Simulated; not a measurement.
# Na2CdC2La2Zn2Cu4, a composed functional: a self-consistent calculation at fixed positions

Program: an electronic-structure code (development build), plane waves with its own PAW datasets. The cell is a stack of two films. It was generated, and needn't be a real material.

## Input

Lengths are in Å, energies in eV and positions fractional. Keys for the starting density, mixing and convergence are left out.

```yaml
crystal:
  lattice:
    - [4.858449, 0.062314, -0.013176]
    - [-0.764886, 4.564686, -0.036654]
    - [-0.031261, -0.095043, 11.34663]
  atoms:
    - { symbol: Na, position: [0.60557, 0.015687, 0.096919] }
    - { symbol: Na, position: [0.130372, 0.536298, 0.093019] }
    - { symbol: Cd, position: [0.121754, 0.017387, 0.270527] }
    - { symbol: C, position: [0.489534, 0.434245, 0.273395] }
    - { symbol: C, position: [0.708514, 0.668895, 0.260203] }
    - { symbol: La, position: [0.677161, 0.125926, 0.472001] }
    - { symbol: La, position: [0.216082, 0.637523, 0.754038] }
    - { symbol: Zn, position: [0.204705, 0.627612, 0.468553] }
    - { symbol: Zn, position: [0.702482, 0.149558, 0.765382] }
    - { symbol: Cu, position: [0.179973, 0.125545, 0.611027] }
    - { symbol: Cu, position: [0.736615, 0.645739, 0.901354] }
    - { symbol: Cu, position: [0.684106, 0.660511, 0.609848] }
    - { symbol: Cu, position: [0.178735, 0.149, 0.894162] }
kpoints:
  mp_grid: { grid: [4, 4, 2], shift: [0.5, 0.5, 0.5] }
magnetization:
  spin_polarized: false
scf:
  occupations: { method: cold, width: 0.1302 }
  lower_state_search: "off"
hamiltonian:
  pseudopotentials: { kind: paw }
  xc:
    exchange: { pbe: { weight: 1.0, kappa: 1.103, mu: 0.1909 } }
    correlation: pbe
basis:
  ecutwfc: 420
```

## Result

- Free energy: -57227.3763 eV per cell, -4402.1059 eV per atom (its zero depends on the PAW datasets)
- Energy extrapolated to zero smearing: -57227.3727 eV per cell
- Valence electrons: 168
- k-points at the start of the run: 16
- Spin: not polarised

Electrons near each atom are the smooth valence density's integral over a sphere (radii in Å: Na 1.40, Cd 1.40, C 1.06, La 1.40, Zn 1.40, Cu 1.40). The spheres may overlap, only waves up to 11 Å⁻¹ are summed, and the values aren't ionic charges.

| Atom | Electrons |
|---|---|
| Na 1 | 8.30 |
| Na 2 | 8.31 |
| Cd 3 | 18.72 |
| C 4 | 3.80 |
| C 5 | 3.79 |
| La 6 | 8.28 |
| La 7 | 8.35 |
| Zn 8 | 11.10 |
| Zn 9 | 11.12 |
| Cu 10 | 18.49 |
| Cu 11 | 18.28 |
| Cu 12 | 18.52 |
| Cu 13 | 18.32 |

Long-wave Fourier components of the smooth valence density, as its integral over the cell times exp(-iG·r), in electrons:

| h k l | d, Å | Re | Im |
|---|---|---|---|
| 0 0 1 | 11.345 | -7.72 | 27.1 |
| 0 0 2 | 5.673 | -2.69 | -0.51 |
| 1 0 0 | 4.802 | 11.8 | -8.51 |
| 0 1 0 | 4.574 | 14.1 | 2.21 |
| 1 0 -1 | 4.435 | 15.7 | 11.3 |
| 1 0 1 | 4.409 | -10.6 | 1.46 |
| 0 1 -1 | 4.267 | -4.55 | 3.89 |
| 0 1 1 | 4.218 | 1.88 | -11.2 |
| 0 0 3 | 3.782 | -6.91 | 40.4 |
| 1 0 -2 | 3.680 | -5.39 | -5.55 |
| 1 0 2 | 3.651 | -3.14 | 9.23 |
| 1 -1 0 | 3.597 | 37.6 | -10.5 |
| 0 1 -2 | 3.590 | -19.6 | 8.57 |
| 0 1 2 | 3.532 | -12.0 | 7.85 |

This state isn't known to be the ground state.
